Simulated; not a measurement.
# PtK2Br6, PBEsol: a self-consistent calculation at fixed positions

Program: an electronic-structure code (development build), plane waves with its own PAW datasets. The cell is a slab in vacuum. It was generated, and needn't be a real material.

## Input

Lengths are in Å, energies in eV and positions fractional. Keys for the starting density, mixing and convergence are left out.

```yaml
crystal:
  lattice:
    - [7.075496, 0.0, 0.0]
    - [3.526438, -6.206104, 0.0]
    - [0.0, 0.0, 20.06153891]
  atoms:
    - { symbol: Pt, position: [0.162955, 0.18611, 0.50291609] }
    - { symbol: K, position: [0.510287, 0.496067, 0.57630369] }
    - { symbol: K, position: [0.829924, 0.828884, 0.42412125] }
    - { symbol: Br, position: [0.512913, 0.986473, 0.56622668] }
    - { symbol: Br, position: [0.010183, 0.488142, 0.56575236] }
    - { symbol: Br, position: [0.859182, 0.317502, 0.42369631] }
    - { symbol: Br, position: [0.311792, 0.843568, 0.42702239] }
    - { symbol: Br, position: [0.341675, 0.301668, 0.42496073] }
    - { symbol: Br, position: [0.01323, 0.985986, 0.56811096] }
kpoints:
  mp_grid: { grid: [3, 3, 1], shift: [0.0, 0.5, 0.0] }
magnetization:
  spin_polarized: false
scf:
  occupations: { method: fermi_dirac, width: 0.043 }
  lower_state_search: "off"
hamiltonian:
  pseudopotentials: { kind: paw }
  xc: pbesol
efield:
  axis: 3
  dipole_correction: true
basis:
  ecutwfc: 420
```

## Result

- Free energy: -31842.4976 eV per cell, -3538.0553 eV per atom (its zero depends on the PAW datasets)
- Energy extrapolated to zero smearing: -31842.4976 eV per cell
- Valence electrons: 78
- k-points at the start of the run: 5
- Spin: not polarised

Electrons near each atom are the smooth valence density's integral over a sphere (radii in Å: Pt 1.40, K 1.40, Br 1.40). The spheres may overlap, only waves up to 11 Å⁻¹ are summed, and the values aren't ionic charges.

| Atom | Electrons |
|---|---|
| Pt 1 | 17.18 |
| K 2 | 7.78 |
| K 3 | 7.79 |
| Br 4 | 6.07 |
| Br 5 | 6.28 |
| Br 6 | 6.09 |
| Br 7 | 6.03 |
| Br 8 | 6.13 |
| Br 9 | 6.06 |

Long-wave Fourier components of the smooth valence density, as its integral over the cell times exp(-iG·r), in electrons:

| h k l | d, Å | Re | Im |
|---|---|---|---|
| 0 0 1 | 20.061 | -70.7 | -0.61 |
| 0 0 2 | 10.031 | 51.3 | 0.61 |
| 0 0 3 | 6.687 | -26.5 | 0.22 |
| 0 1 0 | 6.206 | 7.05 | -13.4 |
| 1 0 0 | 6.152 | 8.37 | -12.5 |
| 1 1 0 | 6.142 | -9.25 | -12.3 |
| 0 1 1 | 5.929 | -6.55 | 11.3 |
| 0 1 -1 | 5.929 | -7.32 | 15.2 |
| 1 0 1 | 5.881 | -7.63 | 10.6 |
| 1 0 -1 | 5.881 | -8.94 | 14.2 |
| 1 1 1 | 5.873 | 10.0 | 14.0 |
| 1 1 -1 | 5.873 | 8.45 | 10.3 |
| 0 1 2 | 5.278 | 5.76 | -9.39 |
| 0 1 -2 | 5.278 | 7.49 | -16.2 |

This state isn't known to be the ground state.
